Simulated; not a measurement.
# Cd2Ce2, r2SCAN: a self-consistent calculation at fixed positions

Program: an electronic-structure code (development build), plane waves with its own PAW datasets. The cell is strained, with displaced atoms. It was generated, and needn't be a real material.

## Input

Lengths are in Å, energies in eV and positions fractional. Keys for the starting density, mixing and convergence are left out.

```yaml
crystal:
  lattice:
    - [3.806612, -0.010832, -3.806916]
    - [0.000363, 3.765391, 0.011195]
    - [3.805783, 0.011558, 3.806087]
  atoms:
    - { symbol: Cd, position: [0.997308, 0.986866, 0.99013] }
    - { symbol: Cd, position: [0.493471, 0.997506, 0.527924] }
    - { symbol: Ce, position: [0.995067, 0.527318, 0.506728] }
    - { symbol: Ce, position: [0.495208, 0.499036, 0.993213] }
kpoints:
  mp_grid: { grid: [4, 5, 4], shift: [0.0, 0.0, 0.0] }
magnetization:
  spin_polarized: false
scf:
  occupations: { method: fermi_dirac }
  lower_state_search: standard
hamiltonian:
  pseudopotentials: { kind: paw }
  xc: r2scan
basis:
  ecutwfc: 500
```

## Result

- Free energy: -29716.1878 eV per cell, -7429.0469 eV per atom (its zero depends on the PAW datasets)
- Energy extrapolated to zero smearing: -29715.9605 eV per cell
- Valence electrons: 64
- k-points at the start of the run: 42
- Spin: not polarised

Electrons near each atom are the smooth valence density's integral over a sphere (radii in Å: Cd 1.40, Ce 1.40). The spheres may overlap, only waves up to 11 Å⁻¹ are summed, and the values aren't ionic charges.

| Atom | Electrons |
|---|---|
| Cd 1 | 18.87 |
| Cd 2 | 18.88 |
| Ce 3 | 9.30 |
| Ce 4 | 9.30 |

Long-wave Fourier components of the smooth valence density, as its integral over the cell times exp(-iG·r), in electrons:

| h k l | d, Å | Re | Im |
|---|---|---|---|
| 1 0 0 | 5.383 | 0.01 | -0.41 |
| 0 0 1 | 5.382 | 0.23 | 4.88 |
| 1 0 -1 | 3.807 | 18.0 | 2.25 |
| 1 0 1 | 3.806 | 18.1 | -1.25 |
| 0 1 0 | 3.765 | 18.4 | 2.56 |
| 0 1 1 | 3.092 | -0.08 | 2.91 |
| 1 -1 0 | 3.091 | 0.07 | -2.09 |
| 1 1 0 | 3.080 | 0.00 | 1.42 |
| 0 1 -1 | 3.079 | 0.21 | -2.74 |
| 2 0 0 | 2.692 | 32.1 | 1.88 |
| 0 0 2 | 2.691 | 31.2 | -2.73 |
| 1 -1 -1 | 2.685 | 31.6 | 1.71 |
| 1 1 1 | 2.677 | 31.6 | 0.15 |
| 1 -1 1 | 2.677 | 31.7 | -1.08 |

This state isn't known to be the ground state.
